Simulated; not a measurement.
# Ge2Mg4, PBE: a self-consistent calculation at fixed positions

Program: an electronic-structure code (development build), plane waves with its own PAW datasets. The cell is a crystal's, with a point defect. It was generated, and needn't be a real material.

## Input

Lengths are in Å, energies in eV and positions fractional. Keys for the starting density, mixing and convergence are left out.

```yaml
crystal:
  lattice:
    - [-3.211704, 6.411452, 3.215703]
    - [3.211846, 0.005544, 3.204756]
    - [3.217112, 3.208291, 0.000278]
  atoms:
    - { symbol: Ge, position: [0.002305, 0.049594, 0.001079] }
    - { symbol: Mg, position: [0.475138, 0.479906, 0.062744] }
    - { symbol: Mg, position: [0.151107, 0.408164, 0.231761] }
    - { symbol: Mg, position: [0.632895, 0.879181, 0.27237] }
    - { symbol: Mg, position: [0.372706, 0.089096, 0.746513] }
    - { symbol: Ge, position: [0.874329, 0.649006, 0.728056] }
kpoints:
  mp_grid: { grid: [3, 5, 5], shift: [0.0, 0.5, 0.5] }
magnetization:
  spin_polarized: false
scf:
  occupations: { method: fermi_dirac }
  lower_state_search: "off"
hamiltonian:
  pseudopotentials: { kind: paw }
  xc: pbe
basis:
  ecutwfc: 420
```

## Result

- Free energy: -16283.2224 eV per cell, -2713.8704 eV per atom (its zero depends on the PAW datasets)
- Energy extrapolated to zero smearing: -16283.1835 eV per cell
- Valence electrons: 68
- k-points at the start of the run: 38
- Spin: not polarised

Electrons near each atom are the smooth valence density's integral over a sphere (radii in Å: Ge 1.40, Mg 1.40). The spheres may overlap, only waves up to 11 Å⁻¹ are summed, and the values aren't ionic charges.

| Atom | Electrons |
|---|---|
| Ge 1 | 12.91 |
| Mg 2 | 9.21 |
| Mg 3 | 8.98 |
| Mg 4 | 8.91 |
| Mg 5 | 9.03 |
| Ge 6 | 12.69 |

Long-wave Fourier components of the smooth valence density, as its integral over the cell times exp(-iG·r), in electrons:

| h k l | d, Å | Re | Im |
|---|---|---|---|
| 1 0 0 | 7.415 | 5.71 | 0.28 |
| 0 1 1 | 3.876 | -1.45 | -2.57 |
| 1 0 1 | 3.868 | 1.01 | 1.99 |
| 0 1 0 | 3.865 | 1.93 | 1.41 |
| 1 1 1 | 3.708 | 23.4 | -7.63 |
| 2 0 0 | 3.708 | 14.5 | 5.61 |
| 0 0 1 | 3.707 | 16.1 | 0.02 |
| 1 -1 0 | 3.699 | 17.9 | 0.65 |
| 1 -1 -1 | 3.214 | -15.3 | 7.24 |
| 1 1 0 | 3.207 | -14.4 | 1.75 |
| 2 0 1 | 3.206 | -14.0 | 0.48 |
| 1 0 -1 | 2.949 | 6.19 | -8.38 |
| 2 1 1 | 2.945 | 2.99 | -7.98 |
| 2 -1 0 | 2.942 | 6.44 | 1.31 |

This state isn't known to be the ground state.
